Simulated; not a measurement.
# Ti2S6, r2SCAN with spin-orbit coupling: a self-consistent calculation at fixed positions

Program: an electronic-structure code (development build), plane waves with its own PAW datasets. The cell matches entry 1520546 of the Crystallography Open Database, at 0.981 times its volume per atom.

## Input

Lengths are in Å, energies in eV and positions fractional. Keys for the starting density, mixing and convergence are left out.

```yaml
crystal:
  lattice:
    - [4.916694, 0.0, 0.0]
    - [0.0, 3.357594, 0.0]
    - [-1.152297, 0.0, 8.616547]
  atoms:
    - { symbol: Ti, position: [0.2872, 0.25, 0.151], spin: 1, spin_axis: [-0.13255, 0.0, 0.99118] }
    - { symbol: Ti, position: [0.7128, 0.75, 0.849], spin: 1, spin_axis: [-0.13255, 0.0, 0.99118] }
    - { symbol: S, position: [0.4614, 0.25, 0.6764] }
    - { symbol: S, position: [0.5386, 0.75, 0.3236] }
    - { symbol: S, position: [0.7601, 0.25, 0.0514] }
    - { symbol: S, position: [0.2399, 0.75, 0.9486] }
    - { symbol: S, position: [0.8883, 0.25, 0.673] }
    - { symbol: S, position: [0.1117, 0.75, 0.327] }
kpoints:
  mp_grid: { grid: [4, 5, 2], shift: [0.0, 0.5, 0.0] }
magnetization:
  noncollinear: true
  spin_orbit: true
scf:
  occupations: { method: fermi_dirac, width: 0.0193 }
hamiltonian:
  pseudopotentials: { kind: paw_fr }
  xc: r2scan
basis:
  ecutwfc: 500
```

## Result

- Free energy: -10449.1733 eV per cell, -1306.1467 eV per atom (its zero depends on the PAW datasets)
- Energy extrapolated to zero smearing: -10449.1733 eV per cell
- Valence electrons: 60
- k-points at the start of the run: 18
- Spin: spinor wavefunctions, with every site's spin moment under 0.01 μB

Electrons near each atom are the smooth valence density's integral over a sphere (radii in Å: Ti 1.40, S 1.32). The spheres may overlap, only waves up to 11 Å⁻¹ are summed, and the values aren't ionic charges.

| Atom | Electrons |
|---|---|
| Ti 1 | 11.10 |
| Ti 2 | 11.10 |
| S 3 | 5.44 |
| S 4 | 5.44 |
| S 5 | 5.48 |
| S 6 | 5.48 |
| S 7 | 5.42 |
| S 8 | 5.42 |

Long-wave Fourier components of the smooth valence density, as its integral over the cell times exp(-iG·r), in electrons:

| h k l | d, Å | Re | Im |
|---|---|---|---|
| 0 0 1 | 8.617 | 13.4 | 0.00 |
| 1 0 0 | 4.873 | -5.68 | 0.00 |
| 1 0 -1 | 4.505 | 13.6 | 0.00 |
| 0 0 2 | 4.308 | -8.56 | 0.00 |
| 1 0 1 | 4.020 | -15.5 | 0.00 |
| 1 0 -2 | 3.464 | 11.2 | 0.00 |
| 0 1 1 | 3.128 | -4.23 | 0.00 |
| 0 1 -1 | 3.128 | 4.23 | 0.00 |
| 1 0 2 | 3.034 | -6.21 | 0.00 |
| 0 0 3 | 2.872 | -1.41 | 0.00 |
| 1 1 0 | 2.765 | -6.66 | 0.00 |
| 1 -1 0 | 2.765 | 6.66 | 0.00 |
| 1 1 -1 | 2.692 | -5.74 | 0.00 |
| 1 -1 -1 | 2.692 | 5.74 | 0.00 |

This state isn't known to be the ground state.
